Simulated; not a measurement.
# Al3Y3Ge2Ni, r2SCAN: a self-consistent calculation at fixed positions

Program: an electronic-structure code (development build), plane waves with its own PAW datasets. The cell is strained, with displaced atoms. It was generated, and needn't be a real material.

## Input

Lengths are in Å, energies in eV and positions fractional. Keys for the starting density, mixing and convergence are left out.

```yaml
crystal:
  lattice:
    - [7.198747, 0.228313, 0.004012]
    - [0.228313, 7.083778, 0.089543]
    - [0.0024, 0.053566, 4.193635]
  atoms:
    - { symbol: Al, position: [0.243648, 0.999517, 0.463858] }
    - { symbol: Al, position: [0.793405, 0.756151, 0.467006] }
    - { symbol: Al, position: [0.990593, 0.231708, 0.535303] }
    - { symbol: "Y", position: [0.568633, 0.986725, 0.01419] }
    - { symbol: "Y", position: [0.410433, 0.390056, 0.004312] }
    - { symbol: "Y", position: [0.970542, 0.590351, 0.045535] }
    - { symbol: Ge, position: [0.296586, 0.666831, 0.507557] }
    - { symbol: Ge, position: [0.659666, 0.316692, 0.489513] }
    - { symbol: Ni, position: [0.020687, 0.016449, 0.989064] }
kpoints:
  mp_grid: { grid: [3, 3, 4], shift: [0.0, 0.5, 0.5] }
magnetization:
  spin_polarized: false
scf:
  occupations: { method: gaussian, width: 0.0143 }
  lower_state_search: "off"
hamiltonian:
  pseudopotentials: { kind: paw }
  xc: r2scan
basis:
  ecutwfc: 500
```

## Result

- Free energy: -27650.2208 eV per cell, -3072.2468 eV per atom (its zero depends on the PAW datasets)
- Energy extrapolated to zero smearing: -27650.2202 eV per cell
- Valence electrons: 88
- k-points at the start of the run: 18
- Spin: not polarised

Electrons near each atom are the smooth valence density's integral over a sphere (radii in Å: Al 1.40, Y 1.40, Ge 1.40, Ni 1.38). The spheres may overlap, only waves up to 11 Å⁻¹ are summed, and the values aren't ionic charges.

| Atom | Electrons |
|---|---|
| Al 1 | 2.20 |
| Al 2 | 2.08 |
| Al 3 | 2.13 |
| Y 4 | 8.84 |
| Y 5 | 8.91 |
| Y 6 | 8.95 |
| Ge 7 | 12.95 |
| Ge 8 | 13.03 |
| Ni 9 | 17.41 |

Long-wave Fourier components of the smooth valence density, as its integral over the cell times exp(-iG·r), in electrons:

| h k l | d, Å | Re | Im |
|---|---|---|---|
| 1 0 0 | 7.188 | 2.00 | -2.95 |
| 0 1 0 | 7.071 | 2.08 | -2.44 |
| 1 1 0 | 5.210 | 25.8 | 11.6 |
| 1 -1 0 | 4.887 | -1.70 | -4.70 |
| 0 0 1 | 4.193 | 9.91 | -2.32 |
| 0 1 1 | 3.647 | 20.0 | 0.68 |
| 1 0 -1 | 3.622 | 15.5 | -0.60 |
| 1 0 1 | 3.621 | 18.9 | 0.04 |
| 2 0 0 | 3.594 | 12.6 | -3.89 |
| 0 1 -1 | 3.567 | 19.2 | -3.12 |
| 0 2 0 | 3.536 | 10.8 | -3.08 |
| 1 1 1 | 3.296 | -13.2 | 6.49 |
| 2 1 0 | 3.290 | 4.63 | -17.6 |
| 1 2 0 | 3.256 | 2.63 | -17.4 |

This state isn't known to be the ground state.
